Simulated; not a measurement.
# Pd2F6YRb, BLYP: a self-consistent calculation at fixed positions

Program: an electronic-structure code (development build), plane waves with its own PAW datasets. The cell is a known structure type with other elements put in, at an estimated volume. It was generated, and needn't be a real material.

## Input

Lengths are in Å, energies in eV and positions fractional. Keys for the starting density, mixing and convergence are left out.

```yaml
crystal:
  lattice:
    - [0.0, 4.423943, 4.423943]
    - [4.423943, 0.0, 4.423943]
    - [4.423943, 4.423943, 0.0]
  atoms:
    - { symbol: Pd, position: [0.25, 0.25, 0.25] }
    - { symbol: Pd, position: [0.75, 0.75, 0.75] }
    - { symbol: F, position: [0.78, 0.22, 0.22] }
    - { symbol: F, position: [0.22, 0.78, 0.22] }
    - { symbol: F, position: [0.22, 0.78, 0.78] }
    - { symbol: F, position: [0.78, 0.22, 0.78] }
    - { symbol: F, position: [0.22, 0.22, 0.78] }
    - { symbol: F, position: [0.78, 0.78, 0.22] }
    - { symbol: "Y", position: [0.0, 0.0, 0.0] }
    - { symbol: Rb, position: [0.5, 0.5, 0.5] }
kpoints:
  mp_grid: { grid: [4, 4, 4], shift: [0.0, 0.0, 0.0] }
magnetization:
  spin_polarized: false
scf:
  occupations: { method: fermi_dirac }
  lower_state_search: "off"
hamiltonian:
  pseudopotentials: { kind: paw }
  xc: blyp
basis:
  ecutwfc: 420
```

## Result

- Free energy: -25981.8984 eV per cell, -2598.1898 eV per atom (its zero depends on the PAW datasets)
- Energy extrapolated to zero smearing: -25981.5968 eV per cell
- Valence electrons: 98
- k-points at the start of the run: 8
- Spin: not polarised

Electrons near each atom are the smooth valence density's integral over a sphere (radii in Å: Pd 1.40, F 0.96, Y 1.40, Rb 1.40). The spheres may overlap, only waves up to 11 Å⁻¹ are summed, and the values aren't ionic charges.

| Atom | Electrons |
|---|---|
| Pd 1 | 16.58 |
| Pd 2 | 16.58 |
| F 3 | 6.76 |
| F 4 | 6.76 |
| F 5 | 6.76 |
| F 6 | 6.76 |
| F 7 | 6.76 |
| F 8 | 6.76 |
| Y 9 | 10.38 |
| Rb 10 | 7.63 |

Long-wave Fourier components of the smooth valence density, as its integral over the cell times exp(-iG·r), in electrons:

| h k l | d, Å | Re | Im |
|---|---|---|---|
| 0 0 1 | 5.108 | 8.77 | 0.00 |
| 0 1 0 | 5.108 | 8.77 | 0.00 |
| 1 0 0 | 5.108 | 8.77 | 0.00 |
| 1 1 1 | 5.108 | 8.77 | 0.00 |
| 0 1 1 | 4.424 | -1.44 | 0.00 |
| 1 0 1 | 4.424 | -1.44 | 0.00 |
| 1 1 0 | 4.424 | -1.44 | 0.00 |
| 0 1 -1 | 3.128 | 24.3 | 0.00 |
| 1 0 -1 | 3.128 | 24.3 | 0.00 |
| 1 1 2 | 3.128 | 24.3 | 0.00 |
| 1 2 1 | 3.128 | 24.3 | 0.00 |
| 1 -1 0 | 3.128 | 24.3 | 0.00 |
| 2 1 1 | 3.128 | 24.3 | 0.00 |
| 0 1 2 | 2.668 | -0.53 | 0.00 |

This state isn't known to be the ground state.
